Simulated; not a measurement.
# CdV3, PBE: a self-consistent calculation at fixed positions

Program: an electronic-structure code (development build), plane waves with its own PAW datasets. The cell matches entry 1524556 of the Crystallography Open Database, at 1.012 times its volume per atom.

## Input

Lengths are in Å, energies in eV and positions fractional. Keys for the starting density, mixing and convergence are left out.

```yaml
crystal:
  lattice:
    - [4.962457, 0.0, 0.0]
    - [0.0, 4.962457, 0.0]
    - [0.0, 0.0, 4.962457]
  atoms:
    - { symbol: Cd, position: [0.0, 0.0, 0.0] }
    - { symbol: V, position: [0.5, 0.0, 0.5] }
    - { symbol: V, position: [0.0, 0.5, 0.5] }
    - { symbol: V, position: [0.5, 0.5, 0.0] }
kpoints:
  mp_grid: { grid: [4, 4, 4], shift: [0.5, 0.5, 0.5] }
magnetization:
  spin_polarized: false
scf:
  occupations: { method: fermi_dirac }
  lower_state_search: "off"
hamiltonian:
  pseudopotentials: { kind: paw }
  xc: pbe
basis:
  ecutwfc: 420
```

## Result

- Free energy: -16982.4968 eV per cell, -4245.6242 eV per atom (its zero depends on the PAW datasets)
- Energy extrapolated to zero smearing: -16982.2653 eV per cell
- Valence electrons: 59
- k-points at the start of the run: 4
- Spin: not polarised

Electrons near each atom are the smooth valence density's integral over a sphere (radii in Å: Cd 1.40, V 1.40). The spheres may overlap, only waves up to 11 Å⁻¹ are summed, and the values aren't ionic charges.

| Atom | Electrons |
|---|---|
| Cd 1 | 18.53 |
| V 2 | 11.41 |
| V 3 | 11.41 |
| V 4 | 11.41 |

Long-wave Fourier components of the smooth valence density, as its integral over the cell times exp(-iG·r), in electrons:

| h k l | d, Å | Re | Im |
|---|---|---|---|
| 0 0 1 | 4.963 | 6.28 | 0.00 |
| 0 1 0 | 4.963 | 6.28 | 0.00 |
| 1 0 0 | 4.963 | 6.28 | 0.00 |
| 0 1 1 | 3.509 | 5.72 | 0.00 |
| 0 1 -1 | 3.509 | 5.72 | 0.00 |
| 1 0 1 | 3.509 | 5.72 | 0.00 |
| 1 0 -1 | 3.509 | 5.72 | 0.00 |
| 1 1 0 | 3.509 | 5.72 | 0.00 |
| 1 -1 0 | 3.509 | 5.72 | 0.00 |
| 1 1 1 | 2.865 | 36.8 | 0.00 |
| 1 1 -1 | 2.865 | 36.8 | 0.00 |
| 1 -1 1 | 2.865 | 36.8 | 0.00 |
| 1 -1 -1 | 2.865 | 36.8 | 0.00 |
| 0 0 2 | 2.481 | 32.9 | 0.00 |

This state isn't known to be the ground state.
